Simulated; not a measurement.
# Ba2O6LiCo, a composed functional: a self-consistent calculation at fixed positions

Program: an electronic-structure code (development build), plane waves with its own PAW datasets. The cell is a known structure type with other elements put in, then strained and with its atoms displaced. It was generated, and needn't be a real material.

## Input

Lengths are in Å, energies in eV and positions fractional. Keys for the starting density, mixing and convergence are left out.

```yaml
crystal:
  lattice:
    - [0.111075, 4.065955, 4.201477]
    - [4.04008, 0.008234, 4.304318]
    - [4.004879, 4.133595, 0.043435]
  atoms:
    - { symbol: Ba, position: [0.233053, 0.253323, 0.267816] }
    - { symbol: Ba, position: [0.738228, 0.749032, 0.779123] }
    - { symbol: O, position: [0.783785, 0.226558, 0.219053] }
    - { symbol: O, position: [0.20999, 0.829097, 0.200237] }
    - { symbol: O, position: [0.218052, 0.786407, 0.789691] }
    - { symbol: O, position: [0.785237, 0.226798, 0.77553] }
    - { symbol: O, position: [0.215927, 0.197927, 0.801113] }
    - { symbol: O, position: [0.792697, 0.740074, 0.234281] }
    - { symbol: Li, position: [0.529544, 0.517437, 0.474708] }
    - { symbol: Co, position: [0.997974, 0.987678, 0.000664] }
kpoints:
  mp_grid: { grid: [4, 4, 4], shift: [0.0, 0.5, 0.5] }
magnetization:
  spin_polarized: false
scf:
  occupations: { method: cold, width: 0.1359 }
  lower_state_search: "off"
hamiltonian:
  pseudopotentials: { kind: paw }
  xc: { exchange: { rpw86: 0.61, pbe: 0.39 }, correlation: pbesol }
basis:
  ecutwfc: 420
```

## Result

- Free energy: -20775.3067 eV per cell, -2077.5307 eV per atom (its zero depends on the PAW datasets)
- Energy extrapolated to zero smearing: -20775.2940 eV per cell
- Valence electrons: 76
- k-points at the start of the run: 32
- Spin: not polarised

Electrons near each atom are the smooth valence density's integral over a sphere (radii in Å: Ba 1.40, O 0.95, Li 1.40, Co 1.39). The spheres may overlap, only waves up to 11 Å⁻¹ are summed, and the values aren't ionic charges.

| Atom | Electrons |
|---|---|
| Ba 1 | 7.37 |
| Ba 2 | 7.37 |
| O 3 | 5.55 |
| O 4 | 5.62 |
| O 5 | 5.68 |
| O 6 | 5.57 |
| O 7 | 5.57 |
| O 8 | 5.59 |
| Li 9 | 2.77 |
| Co 10 | 19.51 |

Long-wave Fourier components of the smooth valence density, as its integral over the cell times exp(-iG·r), in electrons:

| h k l | d, Å | Re | Im |
|---|---|---|---|
| 1 1 1 | 4.791 | 17.4 | 1.46 |
| 0 1 0 | 4.773 | 18.9 | 0.96 |
| 0 0 1 | 4.722 | 19.9 | -0.67 |
| 1 0 0 | 4.618 | 19.7 | 0.71 |
| 1 1 0 | 4.229 | 16.1 | -4.10 |
| 1 0 1 | 4.095 | 16.9 | -1.95 |
| 0 1 1 | 3.965 | 16.6 | 3.21 |
| 0 1 -1 | 2.964 | 14.1 | 0.68 |
| 1 2 1 | 2.946 | 12.4 | -2.35 |
| 2 1 1 | 2.920 | 12.8 | 0.43 |
| 1 1 2 | 2.876 | 12.7 | 0.12 |
| 1 0 -1 | 2.842 | 12.6 | -0.33 |
| 1 -1 0 | 2.821 | 13.0 | -3.91 |
| 1 2 0 | 2.559 | 10.3 | 0.10 |

This state isn't known to be the ground state.
